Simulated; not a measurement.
# Ba2Sb4, PBE: a self-consistent calculation at fixed positions

Program: an electronic-structure code (development build), plane waves with its own PAW datasets. The cell is strained, with displaced atoms. It was generated, and needn't be a real material.

## Input

Lengths are in Å, energies in eV and positions fractional. Keys for the starting density, mixing and convergence are left out.

```yaml
crystal:
  lattice:
    - [5.154846, -0.012636, -0.020045]
    - [-0.010634, 4.324478, 0.004936]
    - [-1.916926, 0.015079, 9.25268]
  atoms:
    - { symbol: Ba, position: [0.418977, 0.238158, 0.295097] }
    - { symbol: Ba, position: [0.599224, 0.726731, 0.727965] }
    - { symbol: Sb, position: [0.818565, 0.243952, 0.021192] }
    - { symbol: Sb, position: [0.175232, 0.754769, 0.981241] }
    - { symbol: Sb, position: [0.032108, 0.255016, 0.608154] }
    - { symbol: Sb, position: [0.963262, 0.742074, 0.396375] }
kpoints:
  mp_grid: { grid: [4, 4, 2], shift: [0.0, 0.5, 0.5] }
magnetization:
  spin_polarized: false
scf:
  occupations: { method: gaussian, width: 0.0737 }
  lower_state_search: "off"
hamiltonian:
  pseudopotentials: { kind: paw }
  xc: pbe
basis:
  ecutwfc: 420
```

## Result

- Free energy: -37841.3286 eV per cell, -6306.8881 eV per atom (its zero depends on the PAW datasets)
- Energy extrapolated to zero smearing: -37841.3284 eV per cell
- Valence electrons: 80
- k-points at the start of the run: 16
- Spin: not polarised

Electrons near each atom are the smooth valence density's integral over a sphere (radii in Å: Ba 1.40, Sb 1.40). The spheres may overlap, only waves up to 11 Å⁻¹ are summed, and the values aren't ionic charges.

| Atom | Electrons |
|---|---|
| Ba 1 | 7.39 |
| Ba 2 | 7.40 |
| Sb 3 | 13.08 |
| Sb 4 | 13.08 |
| Sb 5 | 13.12 |
| Sb 6 | 13.12 |

Long-wave Fourier components of the smooth valence density, as the integral over the cell of the density times exp(-iG·r), in electrons:

| h k l | d, Å | Re | Im |
|---|---|---|---|
| 0 0 1 | 9.245 | 2.15 | 0.37 |
| 1 0 0 | 5.044 | 23.3 | 1.19 |
| 1 0 -1 | 4.871 | -5.04 | -0.28 |
| 0 0 2 | 4.623 | 17.1 | 1.09 |
| 0 1 0 | 4.324 | -0.56 | -0.04 |
| 1 0 1 | 4.087 | -5.67 | 0.62 |
| 0 1 1 | 3.921 | 2.28 | -0.44 |
| 0 1 -1 | 3.914 | 0.53 | 1.57 |
| 1 0 -2 | 3.824 | 18.8 | 1.01 |
| 1 -1 0 | 3.290 | -9.23 | -1.00 |
| 1 1 0 | 3.276 | 8.69 | 0.08 |
| 1 -1 -1 | 3.243 | -3.62 | -0.74 |
| 1 1 -1 | 3.225 | 5.05 | -0.43 |
| 0 1 2 | 3.162 | -19.0 | 0.28 |

This state isn't known to be the ground state.
